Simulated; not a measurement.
# Tl4O2, HSE06: a self-consistent calculation at fixed positions

Program: an electronic-structure code (development build), plane waves with its own PAW datasets. The cell is strained, with displaced atoms. It was generated, and needn't be a real material.

## Input

Lengths are in Å, energies in eV and positions fractional. Keys for the starting density, mixing and convergence are left out.

```yaml
crystal:
  lattice:
    - [1.78526, 3.078329, -0.002905]
    - [-1.748684, 3.057212, 0.001324]
    - [-0.027363, -2.048456, 12.700719]
  atoms:
    - { symbol: Tl, position: [0.26642, 0.309383, 0.87184] }
    - { symbol: Tl, position: [0.724941, 0.731953, 0.139138] }
    - { symbol: Tl, position: [0.109358, 0.134223, 0.363395] }
    - { symbol: Tl, position: [0.88635, 0.895389, 0.625601] }
    - { symbol: O, position: [0.415622, 0.404815, 0.244115] }
    - { symbol: O, position: [0.594075, 0.596011, 0.74607] }
kpoints:
  mp_grid: { grid: [4, 4, 1], shift: [0, 0, 0] }
magnetization:
  spin_polarized: false
scf:
  occupations: { method: cold, width: 0.2241 }
hamiltonian:
  pseudopotentials: { kind: paw }
  xc: hse06
basis:
  ecutwfc: 420
```

## Result

The hybrid ran on the mesh above. Its free energy and density were then corrected to a 6×6×2 mesh, by adding the change that a PBE run showed between the two meshes.

- Free energy: -46922.6483 eV per cell, -7820.4414 eV per atom (its zero depends on the PAW datasets)
- Valence electrons: 64
- k-points at the start of the run: 10
- Spin: not polarised

Electrons near each atom are the smooth valence density's integral over a sphere (radii in Å: Tl 1.40, O 0.95). The spheres may overlap, only waves up to 11 Å⁻¹ are summed, and the values aren't ionic charges.

| Atom | Electrons |
|---|---|
| Tl 1 | 11.17 |
| Tl 2 | 11.25 |
| Tl 3 | 11.21 |
| Tl 4 | 11.18 |
| O 5 | 5.59 |
| O 6 | 5.54 |

Long-wave Fourier components of the smooth valence density, as its integral over the cell times exp(-iG·r), in electrons:

| h k l | d, Å | Re | Im |
|---|---|---|---|
| 0 0 1 | 12.700 | -0.21 | -1.14 |
| 0 0 2 | 6.350 | -15.3 | -0.70 |
| 0 0 3 | 4.233 | -0.72 | 2.93 |
| 0 0 4 | 3.175 | -19.2 | 1.07 |
| 1 0 0 | 3.067 | 1.15 | 0.35 |
| 1 1 -1 | 3.058 | -4.26 | -0.18 |
| 1 0 -1 | 3.040 | -7.46 | -0.98 |
| 0 1 0 | 3.037 | -0.73 | -0.49 |
| 1 1 0 | 3.028 | -7.72 | 1.08 |
| 0 1 -1 | 3.007 | -7.15 | 0.99 |
| 1 0 1 | 2.927 | -9.51 | -0.71 |
| 1 1 -2 | 2.920 | -10.8 | 2.13 |
| 0 1 1 | 2.903 | -11.1 | -0.59 |
| 1 0 -2 | 2.856 | -14.4 | -1.37 |

This state isn't known to be the ground state.
